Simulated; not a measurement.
# Re2O4, PBE +U with spin-orbit coupling: a self-consistent calculation at fixed positions

Program: an electronic-structure code (development build), plane waves with its own PAW datasets. The cell is a known structure type with other elements put in, at an estimated volume. It was generated, and needn't be a real material.

## Input

Lengths are in Å, energies in eV and positions fractional. Keys for the starting density, mixing and convergence are left out.

```yaml
crystal:
  lattice:
    - [4.72051656, 0.0, 0.0]
    - [0.0, 4.72051656, 0.0]
    - [0.0, 0.0, 3.10303948]
  atoms:
    - { symbol: Re, position: [0.0, 0.0, 0.0] }
    - { symbol: Re, position: [0.5, 0.5, 0.5] }
    - { symbol: O, position: [0.304, 0.304, 0.0] }
    - { symbol: O, position: [0.696, 0.696, 0.0] }
    - { symbol: O, position: [0.804, 0.196, 0.5] }
    - { symbol: O, position: [0.196, 0.804, 0.5] }
kpoints:
  mp_grid: { grid: [4, 4, 6], shift: [0.5, 0.5, 0.0] }
magnetization:
  noncollinear: true
  spin_orbit: true
scf:
  occupations: { method: fermi_dirac }
hamiltonian:
  pseudopotentials: { kind: paw_fr }
  xc: pbe
  hubbard:
    projectors: all-electron-ortho-atomic
    sites: [{ species: Re, l: d, u_eff: 2.2 }]
basis:
  ecutwfc: 420
```

## Result

- Free energy: -24052.3490 eV per cell, -4008.7248 eV per atom (its zero depends on the PAW datasets)
- Energy extrapolated to zero smearing: -24052.2741 eV per cell
- Valence electrons: 54
- k-points at the start of the run: 12
- Spin: spinor wavefunctions, with every site's spin moment under 0.01 μB

Electrons near each atom are the smooth valence density's integral over a sphere (radii in Å: Re 1.40, O 0.95). The spheres may overlap, only waves up to 11 Å⁻¹ are summed, and the values aren't ionic charges.

| Atom | Electrons |
|---|---|
| Re 1 | 13.98 |
| Re 2 | 13.98 |
| O 3 | 5.77 |
| O 4 | 5.77 |
| O 5 | 5.77 |
| O 6 | 5.77 |

Eigenvalues of the Hubbard occupation matrices (spin and orbital together):

- Re 1 5d: 0.29 0.29 0.34 0.34 0.35 0.35 0.71 0.71 0.86 0.86
- Re 2 5d: 0.29 0.29 0.34 0.34 0.35 0.35 0.71 0.71 0.86 0.86

Long-wave Fourier components of the smooth valence density, as its integral over the cell times exp(-iG·r), in electrons:

| h k l | d, Å | Re | Im |
|---|---|---|---|
| 1 1 0 | 3.338 | 19.9 | 0.00 |
| 1 -1 0 | 3.338 | 19.9 | 0.00 |
| 0 1 1 | 2.593 | 8.45 | 0.00 |
| 0 1 -1 | 2.593 | 8.45 | 0.00 |
| 1 0 1 | 2.593 | 8.45 | 0.00 |
| 1 0 -1 | 2.593 | 8.45 | 0.00 |
| 0 2 0 | 2.360 | 0.77 | 0.00 |
| 2 0 0 | 2.360 | 0.77 | 0.00 |
| 1 1 1 | 2.273 | -12.4 | 0.00 |
| 1 1 -1 | 2.273 | -12.4 | 0.00 |
| 1 -1 1 | 2.273 | 12.4 | 0.00 |
| 1 -1 -1 | 2.273 | 12.4 | 0.00 |
| 1 2 0 | 2.111 | 7.72 | 0.00 |
| 1 -2 0 | 2.111 | -7.72 | 0.00 |

A later search on this cell and these settings reached a state 168 meV per atom lower, so the state above isn't the ground state.
